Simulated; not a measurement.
# Si2Ba, PBE: a self-consistent calculation at fixed positions

Program: an electronic-structure code (development build), plane waves with its own PAW datasets. The cell is a known structure type with other elements put in, at an estimated volume. It was generated, and needn't be a real material.

## Input

Lengths are in Å, energies in eV and positions fractional. Keys for the starting density, mixing and convergence are left out.

```yaml
crystal:
  lattice:
    - [2.053633, 3.556995, 0.0]
    - [-2.053633, 3.556995, 0.0]
    - [0.0, 0.0, 4.349475]
  atoms:
    - { symbol: Si, position: [0.3333, 0.3334, 0.5] }
    - { symbol: Si, position: [0.6666, 0.6667, 0.5] }
    - { symbol: Ba, position: [0.0, 0.0, 0.0] }
kpoints:
  mp_grid: { grid: [5, 5, 4], shift: [0.0, 0.0, 0.0] }
magnetization:
  spin_polarized: false
scf:
  occupations: { method: fermi_dirac, width: 0.131 }
  lower_state_search: "off"
hamiltonian:
  pseudopotentials: { kind: paw }
  xc: pbe
basis:
  ecutwfc: 420
```

## Result

- Free energy: -7221.6656 eV per cell, -2407.2219 eV per atom (its zero depends on the PAW datasets)
- Energy extrapolated to zero smearing: -7221.6276 eV per cell
- Valence electrons: 18
- k-points at the start of the run: 27
- Spin: not polarised

Electrons near each atom are the smooth valence density's integral over a sphere (radii in Å: Si 1.40, Ba 1.40). The spheres may overlap, only waves up to 11 Å⁻¹ are summed, and the values aren't ionic charges.

| Atom | Electrons |
|---|---|
| Si 1 | 3.55 |
| Si 2 | 3.55 |
| Ba 3 | 7.55 |

Long-wave Fourier components of the smooth valence density, as its integral over the cell times exp(-iG·r), in electrons:

| h k l | d, Å | Re | Im |
|---|---|---|---|
| 0 0 1 | 4.349 | 1.45 | 0.00 |
| 0 1 0 | 3.557 | 2.86 | 0.00 |
| 1 0 0 | 3.557 | 2.86 | 0.00 |
| 1 1 0 | 3.557 | 2.86 | 0.00 |
| 0 1 1 | 2.753 | 3.69 | 0.00 |
| 0 1 -1 | 2.753 | 3.69 | 0.00 |
| 1 0 1 | 2.753 | 3.69 | 0.00 |
| 1 0 -1 | 2.753 | 3.69 | 0.00 |
| 1 1 1 | 2.753 | 3.69 | 0.00 |
| 1 1 -1 | 2.753 | 3.69 | 0.00 |
| 0 0 2 | 2.175 | 1.63 | 0.00 |
| 1 -1 0 | 2.054 | 1.22 | 0.00 |
| 2 1 0 | 2.054 | 1.22 | 0.00 |
| 1 2 0 | 2.054 | 1.22 | 0.00 |

This state isn't known to be the ground state.
